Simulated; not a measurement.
# N12P6Li6, a composed functional: a self-consistent calculation at fixed positions

Program: an electronic-structure code (development build), plane waves with its own PAW datasets. The cell is a slab in vacuum. It was generated, and needn't be a real material.

## Input

Lengths are in Å, energies in eV and positions fractional. Keys for the starting density, mixing and convergence are left out.

```yaml
crystal:
  lattice:
    - [4.699956, 0.0, 0.0]
    - [0.002052, -4.705112, 0.0]
    - [0.0, 0.0, 21.340873]
  atoms:
    - { symbol: "N", position: [0.966075, 0.445949, 0.016957] }
    - { symbol: "N", position: [0.494849, 0.944031, 0.18344] }
    - { symbol: "N", position: [0.021042, 0.441237, 0.374045] }
    - { symbol: "N", position: [0.032599, 0.000563, 0.108726] }
    - { symbol: "N", position: [0.548278, 0.509562, 0.278669] }
    - { symbol: "N", position: [0.054677, 0.011859, 0.442904] }
    - { symbol: "N", position: [0.614918, 0.945286, 0.025796] }
    - { symbol: "N", position: [0.15687, 0.443545, 0.198485] }
    - { symbol: "N", position: [0.643221, 0.925675, 0.360593] }
    - { symbol: "N", position: [0.584261, 0.37021, 0.111936] }
    - { symbol: "N", position: [0.076276, 0.842949, 0.28343] }
    - { symbol: "N", position: [0.518126, 0.362902, 0.452331] }
    - { symbol: P, position: [0.842152, 0.184289, 0.063774] }
    - { symbol: P, position: [0.295305, 0.685446, 0.234118] }
    - { symbol: P, position: [0.822849, 0.209017, 0.404898] }
    - { symbol: P, position: [0.3117, 0.16268, 0.145688] }
    - { symbol: P, position: [0.838146, 0.705271, 0.32345] }
    - { symbol: P, position: [0.307046, 0.190824, 0.486314] }
    - { symbol: Li, position: [0.29484, 0.716847, 0.059175] }
    - { symbol: Li, position: [0.801887, 0.206367, 0.237318] }
    - { symbol: Li, position: [0.31196, 0.693553, 0.406814] }
    - { symbol: Li, position: [0.806931, 0.641837, 0.14492] }
    - { symbol: Li, position: [0.338133, 0.210781, 0.327216] }
    - { symbol: Li, position: [0.796964, 0.664073, 0.499419] }
kpoints:
  mp_grid: { grid: [4, 4, 1], shift: [0.5, 0.0, 0.0] }
magnetization:
  spin_polarized: false
scf:
  occupations: { method: fermi_dirac }
  lower_state_search: "off"
hamiltonian:
  pseudopotentials: { kind: paw }
  xc:
    exchange: { pbe: { weight: 1.0, kappa: 0.884, mu: 0.2796 } }
    correlation: { pbe: { weight: 1.0, beta: 0.0836 } }
basis:
  ecutwfc: 420
```

## Result

- Free energy: -10477.1741 eV per cell, -436.5489 eV per atom (its zero depends on the PAW datasets)
- Energy extrapolated to zero smearing: -10477.0439 eV per cell
- Valence electrons: 108
- k-points at the start of the run: 8
- Spin: not polarised

Electrons near each atom are the smooth valence density's integral over a sphere (radii in Å: N 1.02, P 1.39, Li 1.40). The spheres may overlap, only waves up to 11 Å⁻¹ are summed, and the values aren't ionic charges.

| Atom | Electrons |
|---|---|
| N 1 | 4.65 |
| N 2 | 5.20 |
| N 3 | 5.23 |
| N 4 | 5.32 |
| N 5 | 5.04 |
| N 6 | 5.22 |
| N 7 | 4.59 |
| N 8 | 5.29 |
| N 9 | 5.21 |
| N 10 | 5.03 |
| N 11 | 5.42 |
| N 12 | 5.31 |
| P 13 | 7.02 |
| P 14 | 7.25 |
| P 15 | 6.78 |
| P 16 | 6.78 |
| P 17 | 7.02 |
| P 18 | 6.28 |
| Li 19 | 3.04 |
| Li 20 | 2.98 |
| Li 21 | 3.40 |
| Li 22 | 3.48 |
| Li 23 | 3.21 |
| Li 24 | 2.46 |

Long-wave Fourier components of the smooth valence density, as its integral over the cell times exp(-iG·r), in electrons:

| h k l | d, Å | Re | Im |
|---|---|---|---|
| 0 0 1 | 21.341 | -1.89 | -66.0 |
| 0 0 2 | 10.670 | 3.61 | 0.74 |
| 0 0 3 | 7.114 | -0.73 | -22.0 |
| 0 0 4 | 5.335 | 0.12 | 0.74 |
| 0 1 0 | 4.705 | 0.71 | -4.52 |
| 1 0 0 | 4.700 | 1.42 | 1.68 |
| 0 1 1 | 4.595 | 2.07 | 1.59 |
| 0 1 -1 | 4.595 | 0.59 | 0.23 |
| 1 0 1 | 4.590 | -1.23 | 3.10 |
| 1 0 -1 | 4.590 | 1.26 | 2.73 |
| 0 1 2 | 4.305 | 1.08 | -11.1 |
| 0 1 -2 | 4.305 | 6.71 | -6.56 |
| 1 0 2 | 4.301 | 0.46 | 9.07 |
| 1 0 -2 | 4.301 | 5.19 | 2.13 |

This state isn't known to be the ground state.
